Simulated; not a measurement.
# Au2S2Tl, PBE: a self-consistent calculation at fixed positions

Program: an electronic-structure code (development build), plane waves with its own PAW datasets. The cell is a known structure type with other elements put in, at an estimated volume. It was generated, and needn't be a real material.

## Input

Lengths are in Å, energies in eV and positions fractional. Keys for the starting density, mixing and convergence are left out.

```yaml
crystal:
  lattice:
    - [0.0, 4.019623, 0.0]
    - [4.019623, 0.0, 0.0]
    - [2.009812, 2.009812, -6.768274]
  atoms:
    - { symbol: Au, position: [0.75, 0.25, 0.5] }
    - { symbol: Au, position: [0.25, 0.75, 0.5] }
    - { symbol: S, position: [0.36, 0.36, 0.28] }
    - { symbol: S, position: [0.64, 0.64, 0.72] }
    - { symbol: Tl, position: [0.0, 0.0, 0.0] }
kpoints:
  mp_grid: { grid: [5, 5, 3], shift: [0.0, 0.0, 0.5] }
magnetization:
  spin_polarized: false
scf:
  occupations: { method: fermi_dirac }
  lower_state_search: "off"
hamiltonian:
  pseudopotentials: { kind: paw }
  xc: pbe
basis:
  ecutwfc: 420
```

## Result

- Free energy: -39545.8918 eV per cell, -7909.1784 eV per atom (its zero depends on the PAW datasets)
- Energy extrapolated to zero smearing: -39545.8360 eV per cell
- Valence electrons: 63
- k-points at the start of the run: 24
- Spin: not polarised

Electrons near each atom are the smooth valence density's integral over a sphere (radii in Å: Au 1.40, S 1.32, Tl 1.40). The spheres may overlap, only waves up to 11 Å⁻¹ are summed, and the values aren't ionic charges.

| Atom | Electrons |
|---|---|
| Au 1 | 18.00 |
| Au 2 | 18.00 |
| S 3 | 5.36 |
| S 4 | 5.36 |
| Tl 5 | 11.10 |

Long-wave Fourier components of the smooth valence density, as its integral over the cell times exp(-iG·r), in electrons:

| h k l | d, Å | Re | Im |
|---|---|---|---|
| 0 0 1 | 6.768 | -24.9 | 0.00 |
| 0 1 0 | 3.853 | 3.92 | 0.00 |
| 1 0 0 | 3.853 | 3.92 | 0.00 |
| 0 1 1 | 3.853 | 3.92 | 0.00 |
| 1 0 1 | 3.853 | 3.92 | 0.00 |
| 0 0 2 | 3.384 | 27.7 | 0.00 |
| 0 1 -1 | 3.001 | 11.4 | 0.00 |
| 1 0 -1 | 3.001 | 11.4 | 0.00 |
| 0 1 2 | 3.001 | 11.4 | 0.00 |
| 1 0 2 | 3.001 | 11.4 | 0.00 |
| 1 1 1 | 2.842 | -11.1 | 0.00 |
| 1 -1 0 | 2.842 | -11.1 | 0.00 |
| 1 1 0 | 2.621 | 25.7 | 0.00 |
| 1 1 2 | 2.621 | 25.7 | 0.00 |

This state isn't known to be the ground state.
